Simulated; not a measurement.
# SrH, r2SCAN: a self-consistent calculation at fixed positions

Program: an electronic-structure code (development build), plane waves with its own PAW datasets. The system is an isolated atom, molecule or cluster in a periodic box.

## Input

Lengths are in Å, energies in eV and positions fractional. Keys for the starting density, mixing and convergence are left out.

```yaml
crystal:
  lattice:
    - [12.048194, 0.0, 0.0]
    - [0.0, 9.747182, 0.0]
    - [0.0, 0.0, 11.560805]
  atoms:
    - { symbol: Sr, position: [0.832428, 0.371375, 0.397157] }
    - { symbol: H, position: [0.013359, 0.375248, 0.477326] }
kpoints:
  mp_grid: { grid: [1, 1, 1], shift: [0.0, 0.0, 0.0] }
magnetization:
  spin_polarized: false
scf:
  occupations: { method: fermi_dirac }
  lower_state_search: "off"
hamiltonian:
  pseudopotentials: { kind: paw }
  xc: r2scan
basis:
  ecutwfc: 500
```

## Result

- Free energy: -3568.7385 eV per cell, -1784.3692 eV per atom (its zero depends on the PAW datasets)
- Energy extrapolated to zero smearing: -3568.6692 eV per cell
- Valence electrons: 11
- k-points at the start of the run: 1
- Spin: not polarised

Electrons near each atom are the smooth valence density's integral over a sphere (radii in Å: Sr 1.40, H 0.66). The spheres may overlap, only waves up to 11 Å⁻¹ are summed, and the values aren't ionic charges.

| Atom | Electrons |
|---|---|
| Sr 1 | 7.90 |
| H 2 | 0.59 |

Long-wave Fourier components of the smooth valence density, as its integral over the cell times exp(-iG·r), in electrons:

| h k l | d, Å | Re | Im |
|---|---|---|---|
| 1 0 0 | 12.048 | 5.69 | 7.66 |
| 0 0 1 | 11.561 | -8.43 | -5.58 |
| 0 1 0 | 9.747 | -6.92 | -7.19 |
| 1 0 1 | 8.342 | -0.15 | -8.28 |
| 1 0 -1 | 8.342 | -8.98 | -3.04 |
| 1 1 0 | 7.578 | 1.36 | -8.60 |
| 1 -1 0 | 7.578 | -8.71 | -1.01 |
| 0 1 1 | 7.452 | 1.71 | 9.10 |
| 0 1 -1 | 7.452 | 9.04 | 2.07 |
| 1 1 1 | 6.338 | -5.34 | 5.43 |
| 1 1 -1 | 6.338 | 3.74 | 7.88 |
| 1 -1 1 | 6.338 | 5.71 | 5.13 |
| 1 -1 -1 | 6.338 | 7.76 | -4.06 |
| 2 0 0 | 6.024 | -2.66 | 6.15 |

This state isn't known to be the ground state.
